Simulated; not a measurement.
# AuCrS2, PBE0: a self-consistent calculation at fixed positions

Program: an electronic-structure code (development build), plane waves with its own PAW datasets. The cell is a known structure type with other elements put in, at an estimated volume. It was generated, and needn't be a real material.

## Input

Lengths are in Å, energies in eV and positions fractional. Keys for the starting density, mixing and convergence are left out.

```yaml
crystal:
  lattice:
    - [1.721037, 2.980916, 0.0]
    - [-1.721037, 2.980916, 0.0]
    - [0.0, -1.987278, 6.719002]
  atoms:
    - { symbol: Au, position: [0.156, 0.156, 0.468] }
    - { symbol: Cr, position: [0.0, 0.0, 0.0], spin: 3.0 }
    - { symbol: S, position: [0.2713, 0.2713, 0.8139] }
    - { symbol: S, position: [0.7341, 0.7341, 0.2023] }
kpoints:
  mp_grid: { grid: [6, 6, 3], shift: [0, 0, 0] }
magnetization:
  spin_polarized: true
scf:
  occupations: { method: methfessel_paxton, width: 0.283 }
hamiltonian:
  pseudopotentials: { kind: paw }
  xc: pbe0
basis:
  ecutwfc: 420
```

## Result

- Free energy: -18333.9789 eV per cell, -4583.4947 eV per atom (its zero depends on the PAW datasets)
- Energy extrapolated to zero smearing: -18333.9789 eV per cell
- Valence electrons: 45
- k-points at the start of the run: 34
- Spin: collinear
- Total spin moment of the cell: about 3.0 μB

Electrons near each atom are the smooth valence density's integral over a sphere (radii in Å: Au 1.40, Cr 1.40, S 1.32). The spheres may overlap, only waves up to 11 Å⁻¹ are summed, and the values aren't ionic charges. The spin moments are the program's own, from other spheres that don't overlap.

| Atom | Electrons | Spin moment, μB |
|---|---|---|
| Au 1 | 17.83 | 0.00 |
| Cr 2 | 13.53 | 2.76 |
| S 3 | 5.62 | -0.08 |
| S 4 | 5.53 | -0.04 |

Long-wave Fourier components of the smooth valence density, as its integral over the cell times exp(-iG·r), in electrons:

| h k l | d, Å | Re | Im |
|---|---|---|---|
| 0 0 1 | 6.719 | -0.58 | -3.56 |
| 0 0 2 | 3.360 | 17.1 | 5.49 |
| 0 1 0 | 2.949 | 15.0 | -9.56 |
| 1 0 0 | 2.949 | 15.0 | -9.56 |
| 1 1 -1 | 2.949 | 15.0 | 9.56 |
| 0 1 -1 | 2.858 | 0.10 | 10.2 |
| 1 0 -1 | 2.858 | 0.10 | 10.2 |
| 1 1 0 | 2.858 | 0.10 | -10.2 |
| 0 1 1 | 2.566 | 4.56 | 6.85 |
| 1 0 1 | 2.566 | 4.56 | 6.85 |
| 1 1 -2 | 2.566 | 4.56 | -6.85 |
| 0 1 -2 | 2.397 | 7.82 | -9.27 |
| 1 0 -2 | 2.397 | 7.82 | -9.27 |
| 1 1 1 | 2.397 | 7.82 | 9.27 |

This state isn't known to be the ground state. A hybrid can settle in a wrong state on a partly filled d or f shell, so these values are doubtful.
